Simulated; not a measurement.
# Ti4O12La4, PBE +U: a self-consistent calculation at fixed positions

Program: an electronic-structure code (development build), plane waves with its own PAW datasets. The cell is a known structure type with other elements put in, at an estimated volume. It was generated, and needn't be a real material.

## Input

Lengths are in Å, energies in eV and positions fractional. Keys for the starting density, mixing and convergence are left out.

```yaml
crystal:
  lattice:
    - [0.0, 3.26279466, 9.09748764]
    - [5.6513322, 0.0, 0.0]
    - [0.0, -3.26280375, 4.54874382]
  atoms:
    - { symbol: Ti, position: [0.0, 0.0, 0.0] }
    - { symbol: Ti, position: [0.5, 0.5, 0.0] }
    - { symbol: Ti, position: [0.0, 0.5, 0.5] }
    - { symbol: Ti, position: [0.5, 0.0, 0.5] }
    - { symbol: O, position: [0.25, 0.4935, 0.25] }
    - { symbol: O, position: [0.75, 0.9935, 0.25] }
    - { symbol: O, position: [0.49675, 0.75325, 0.7565] }
    - { symbol: O, position: [0.99675, 0.25325, 0.7565] }
    - { symbol: O, position: [0.00325, 0.75325, 0.7435] }
    - { symbol: O, position: [0.50325, 0.25325, 0.7435] }
    - { symbol: O, position: [0.25, 0.0065, 0.75] }
    - { symbol: O, position: [0.75, 0.5065, 0.75] }
    - { symbol: O, position: [0.00325, 0.74675, 0.2435] }
    - { symbol: O, position: [0.50325, 0.24675, 0.2435] }
    - { symbol: O, position: [0.49675, 0.74675, 0.2565] }
    - { symbol: O, position: [0.99675, 0.24675, 0.2565] }
    - { symbol: La, position: [0.25, 0.0, 0.25] }
    - { symbol: La, position: [0.75, 0.5, 0.25] }
    - { symbol: La, position: [0.25, 0.5, 0.75] }
    - { symbol: La, position: [0.75, 0.0, 0.75] }
kpoints:
  mp_grid: { grid: [3, 3, 4], shift: [0.5, 0.5, 0.5] }
magnetization:
  spin_polarized: true
scf:
  occupations: { method: fermi_dirac, width: 0.0951 }
hamiltonian:
  pseudopotentials: { kind: paw }
  xc: pbe
  hubbard:
    projectors: all-electron-ortho-atomic
    sites: [{ species: Ti, l: d, u_eff: 5.08 }]
basis:
  ecutwfc: 420
```

## Result

- Free energy: -41826.3129 eV per cell, -2091.3156 eV per atom (its zero depends on the PAW datasets)
- Energy extrapolated to zero smearing: -41826.3120 eV per cell
- Valence electrons: 164
- k-points at the start of the run: 18 (the crystal's symmetry wasn't imposed)
- Spin: collinear
- Total spin moment of the cell: about 0.0 μB

Electrons near each atom are the smooth valence density's integral over a sphere (radii in Å: Ti 1.40, O 0.95, La 1.40). The spheres may overlap, only waves up to 11 Å⁻¹ are summed, and the values aren't ionic charges. The spin moments are the program's own, from other spheres that don't overlap.

| Atom | Electrons | Spin moment, μB |
|---|---|---|
| Ti 1 | 11.89 | 0.65 |
| Ti 2 | 11.89 | -0.65 |
| Ti 3 | 11.89 | -0.65 |
| Ti 4 | 11.89 | 0.65 |
| O 5 | 5.75 | 0.01 |
| O 6 | 5.75 | -0.01 |
| O 7 | 5.75 | -0.01 |
| O 8 | 5.75 | 0.01 |
| O 9 | 5.75 | -0.01 |
| O 10 | 5.75 | 0.01 |
| O 11 | 5.75 | -0.01 |
| O 12 | 5.75 | 0.01 |
| O 13 | 5.75 | 0.01 |
| O 14 | 5.75 | -0.01 |
| O 15 | 5.75 | 0.01 |
| O 16 | 5.75 | -0.01 |
| La 17 | 8.07 | 0.00 |
| La 18 | 8.07 | 0.00 |
| La 19 | 8.07 | 0.00 |
| La 20 | 8.07 | 0.00 |

Long-wave Fourier components of the smooth valence density, as the integral over the cell of the density times exp(-iG·r), in electrons:

| h k l | d, Å | Re | Im |
|---|---|---|---|
| 1 1 0 | 4.607 | -0.04 | 0.00 |
| 1 -1 0 | 4.607 | 0.04 | 0.00 |
| 1 1 1 | 3.977 | 32.1 | 0.00 |
| 1 -1 1 | 3.977 | 32.1 | 0.00 |
| 2 0 0 | 3.977 | 32.1 | 0.00 |
| 1 1 -1 | 2.826 | 24.7 | 0.00 |
| 1 -1 -1 | 2.826 | 24.7 | 0.00 |
| 0 2 0 | 2.826 | 24.5 | 0.00 |
| 2 0 2 | 2.799 | 24.1 | 0.00 |
| 3 1 1 | 2.799 | 23.9 | 0.00 |
| 3 -1 1 | 2.799 | 23.9 | 0.00 |
| 0 2 1 | 2.409 | 0.28 | 0.00 |
| 0 2 -1 | 2.409 | -0.28 | 0.00 |
| 1 1 2 | 2.400 | 2.75 | 0.00 |

This state isn't known to be the ground state.
